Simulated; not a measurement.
# Ge2YbRh2, a composed functional: a self-consistent calculation at fixed positions

Program: an electronic-structure code (development build), plane waves with its own PAW datasets. The cell matches entry 1538027 of the Crystallography Open Database, at 1.029 times its volume per atom.

## Input

Lengths are in Å, energies in eV and positions fractional. Keys for the starting density, mixing and convergence are left out.

```yaml
crystal:
  lattice:
    - [0.0, 4.100509, 0.0]
    - [4.100509, 0.0, 0.0]
    - [2.050255, 2.050255, -5.08021]
  atoms:
    - { symbol: Ge, position: [0.375, 0.375, 0.25] }
    - { symbol: Ge, position: [0.625, 0.625, 0.75] }
    - { symbol: Yb, position: [0.0, 0.0, 0.0] }
    - { symbol: Rh, position: [0.75, 0.25, 0.5] }
    - { symbol: Rh, position: [0.25, 0.75, 0.5] }
kpoints:
  mp_grid: { grid: [5, 5, 4], shift: [0.5, 0.5, 0.0] }
magnetization:
  spin_polarized: false
scf:
  occupations: { method: cold, width: 0.096 }
  lower_state_search: "off"
hamiltonian:
  pseudopotentials: { kind: paw }
  xc: { exchange: { b88: 0.6, pbe: 0.4 }, correlation: pbe }
basis:
  ecutwfc: 420
```

## Result

- Free energy: -35247.7947 eV per cell, -7049.5589 eV per atom (its zero depends on the PAW datasets)
- Energy extrapolated to zero smearing: -35247.8423 eV per cell
- Valence electrons: 86
- k-points at the start of the run: 33
- Spin: not polarised

Electrons near each atom are the smooth valence density's integral over a sphere (radii in Å: Ge 1.40, Yb 1.40, Rh 1.40). The spheres may overlap, only waves up to 11 Å⁻¹ are summed, and the values aren't ionic charges.

| Atom | Electrons |
|---|---|
| Ge 1 | 13.48 |
| Ge 2 | 13.48 |
| Yb 3 | 22.10 |
| Rh 4 | 16.56 |
| Rh 5 | 16.56 |

Long-wave Fourier components of the smooth valence density, as its integral over the cell times exp(-iG·r), in electrons:

| h k l | d, Å | Re | Im |
|---|---|---|---|
| 0 0 1 | 5.080 | -8.16 | 0.00 |
| 0 1 0 | 3.803 | 3.16 | 0.00 |
| 0 1 1 | 3.803 | 3.16 | 0.00 |
| 1 0 0 | 3.803 | 3.16 | 0.00 |
| 1 0 1 | 3.803 | 3.16 | 0.00 |
| 1 1 1 | 2.900 | 14.2 | 0.00 |
| 1 -1 0 | 2.900 | 14.2 | 0.00 |
| 0 1 2 | 2.611 | 27.6 | 0.00 |
| 0 1 -1 | 2.611 | 27.6 | 0.00 |
| 1 0 2 | 2.611 | 27.6 | 0.00 |
| 1 0 -1 | 2.611 | 27.6 | 0.00 |
| 0 0 2 | 2.540 | 15.3 | 0.00 |
| 1 1 0 | 2.518 | 32.7 | 0.00 |
| 1 1 2 | 2.518 | 32.7 | 0.00 |

This state isn't known to be the ground state.
